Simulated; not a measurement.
# O7SrAl2B2, PBE: a self-consistent calculation at fixed positions

Program: an electronic-structure code (development build), plane waves with its own PAW datasets. The cell is strained, with displaced atoms. It was generated, and needn't be a real material.

## Input

Lengths are in Å, energies in eV and positions fractional. Keys for the starting density, mixing and convergence are left out.

```yaml
crystal:
  lattice:
    - [2.506096, 4.341542, 0.000753]
    - [-2.506465, 4.341755, 0.000716]
    - [0.000183, -2.893049, 8.152949]
  atoms:
    - { symbol: O, position: [0.508313, 0.471387, 0.491167] }
    - { symbol: O, position: [0.301082, 0.976296, 0.795981] }
    - { symbol: O, position: [0.518658, 0.334633, 0.786967] }
    - { symbol: O, position: [0.959171, 0.523892, 0.791899] }
    - { symbol: O, position: [0.497864, 0.022406, 0.2177] }
    - { symbol: O, position: [0.072538, 0.659155, 0.21687] }
    - { symbol: O, position: [0.707077, 0.492913, 0.217484] }
    - { symbol: Sr, position: [0.036823, 0.982649, 0.999812] }
    - { symbol: Al, position: [0.545125, 0.586806, 0.69987] }
    - { symbol: Al, position: [0.409324, 0.420596, 0.271812] }
    - { symbol: B, position: [0.73555, 0.762407, 0.199685] }
    - { symbol: B, position: [0.255738, 0.26344, 0.799778] }
kpoints:
  mp_grid: { grid: [4, 4, 3], shift: [0.0, 0.0, 0.5] }
magnetization:
  spin_polarized: false
scf:
  occupations: { method: fermi_dirac }
  lower_state_search: "off"
hamiltonian:
  pseudopotentials: { kind: paw }
  xc: pbe
total_charge: 1
basis:
  ecutwfc: 420
```

## Result

- Free energy: -8919.0335 eV per cell, -743.2528 eV per atom (its zero depends on the PAW datasets)
- Energy extrapolated to zero smearing: -8918.9202 eV per cell
- Valence electrons: 63
- k-points at the start of the run: 26
- Spin: not polarised

Electrons near each atom are the smooth valence density's integral over a sphere (radii in Å: O 0.95, Sr 1.40, Al 1.40, B 1.15). The spheres may overlap, only waves up to 11 Å⁻¹ are summed, and the values aren't ionic charges.

| Atom | Electrons |
|---|---|
| O 1 | 5.67 |
| O 2 | 5.95 |
| O 3 | 5.76 |
| O 4 | 5.83 |
| O 5 | 6.03 |
| O 6 | 5.94 |
| O 7 | 5.74 |
| Sr 8 | 7.96 |
| Al 9 | 4.07 |
| Al 10 | 4.81 |
| B 11 | 5.10 |
| B 12 | 4.73 |

Long-wave Fourier components of the smooth valence density, as its integral over the cell times exp(-iG·r), in electrons:

| h k l | d, Å | Re | Im |
|---|---|---|---|
| 0 0 1 | 8.153 | 11.3 | -0.63 |
| 0 1 0 | 4.275 | -6.39 | 0.29 |
| 1 1 -1 | 4.275 | -5.78 | -2.99 |
| 1 0 0 | 4.274 | -4.92 | -1.85 |
| 1 1 0 | 4.092 | 2.20 | -0.43 |
| 0 1 -1 | 4.091 | 2.19 | 1.35 |
| 1 0 -1 | 4.091 | 3.13 | -2.56 |
| 0 0 2 | 4.077 | -21.1 | 1.91 |
| 0 1 1 | 3.540 | 17.4 | 1.87 |
| 1 0 1 | 3.540 | 17.1 | -1.49 |
| 1 1 -2 | 3.540 | 16.9 | -0.48 |
| 1 1 1 | 3.248 | 0.72 | -0.55 |
| 0 1 -2 | 3.247 | 1.80 | -0.39 |
| 1 0 -2 | 3.247 | 0.19 | -0.42 |

This state isn't known to be the ground state.
